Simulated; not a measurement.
# Se8Re3, a composed functional: a self-consistent calculation at fixed positions

Program: an electronic-structure code (development build), plane waves with its own PAW datasets. The cell is a crystal's, with a point defect. It was generated, and needn't be a real material.

## Input

Lengths are in Å, energies in eV and positions fractional. Keys for the starting density, mixing and convergence are left out.

```yaml
crystal:
  lattice:
    - [6.965691, 0.029291, 0.053569]
    - [-3.288234, 5.697145, -0.095714]
    - [-0.179793, -2.149491, 6.149234]
  atoms:
    - { symbol: Se, position: [0.363201, 0.473929, 0.230113] }
    - { symbol: Se, position: [0.625558, 0.491895, 0.758271] }
    - { symbol: Re, position: [0.687666, 0.705613, 0.504546] }
    - { symbol: Se, position: [0.356614, 0.965825, 0.223992] }
    - { symbol: Se, position: [0.64986, 0.029933, 0.76766] }
    - { symbol: Se, position: [0.124941, 0.993292, 0.743374] }
    - { symbol: Se, position: [0.9044, 0.012709, 0.300551] }
    - { symbol: Se, position: [0.106879, 0.482995, 0.709139] }
    - { symbol: Se, position: [0.896041, 0.541286, 0.291626] }
    - { symbol: Re, position: [0.316757, 0.771786, 0.48306] }
    - { symbol: Re, position: [0.692249, 0.257556, 0.49939] }
kpoints:
  mp_grid: { grid: [3, 4, 3], shift: [0.0, 0.0, 0.5] }
magnetization:
  spin_polarized: false
scf:
  occupations: { method: fermi_dirac }
  lower_state_search: "off"
hamiltonian:
  pseudopotentials: { kind: paw }
  xc: { exchange: { b88: 0.79, pbe: 0.21 }, correlation: lyp }
basis:
  ecutwfc: 420
```

## Result

- Free energy: -76476.0757 eV per cell, -6952.3705 eV per atom (its zero depends on the PAW datasets)
- Energy extrapolated to zero smearing: -76475.9822 eV per cell
- Valence electrons: 173
- k-points at the start of the run: 19
- Spin: not polarised

Electrons near each atom are the smooth valence density's integral over a sphere (radii in Å: Se 1.40, Re 1.40). The spheres may overlap, only waves up to 11 Å⁻¹ are summed, and the values aren't ionic charges.

| Atom | Electrons |
|---|---|
| Se 1 | 15.27 |
| Se 2 | 15.48 |
| Re 3 | 13.91 |
| Se 4 | 15.26 |
| Se 5 | 15.28 |
| Se 6 | 14.86 |
| Se 7 | 14.92 |
| Se 8 | 14.94 |
| Se 9 | 15.26 |
| Re 10 | 13.91 |
| Re 11 | 14.00 |

Long-wave Fourier components of the smooth valence density, as its integral over the cell times exp(-iG·r), in electrons:

| h k l | d, Å | Re | Im |
|---|---|---|---|
| 0 0 1 | 6.123 | -44.1 | -0.13 |
| 1 0 0 | 5.930 | -6.63 | 9.32 |
| 1 -1 0 | 5.755 | -10.1 | -3.64 |
| 0 1 0 | 5.368 | -2.10 | 10.5 |
| 0 1 -1 | 4.963 | -2.41 | -11.4 |
| 1 0 -1 | 4.752 | 9.55 | -13.1 |
| 1 -1 1 | 4.617 | 9.70 | -2.93 |
| 1 0 1 | 3.895 | -9.05 | -13.8 |
| 1 -1 -1 | 3.869 | 8.98 | -0.16 |
| 0 1 1 | 3.489 | 11.5 | -9.18 |
| 2 -1 0 | 3.480 | 8.42 | 8.13 |
| 1 1 -1 | 3.312 | -7.12 | 4.56 |
| 1 1 0 | 3.226 | 11.6 | -5.66 |
| 1 -2 1 | 3.206 | -3.66 | 9.94 |

This state isn't known to be the ground state.
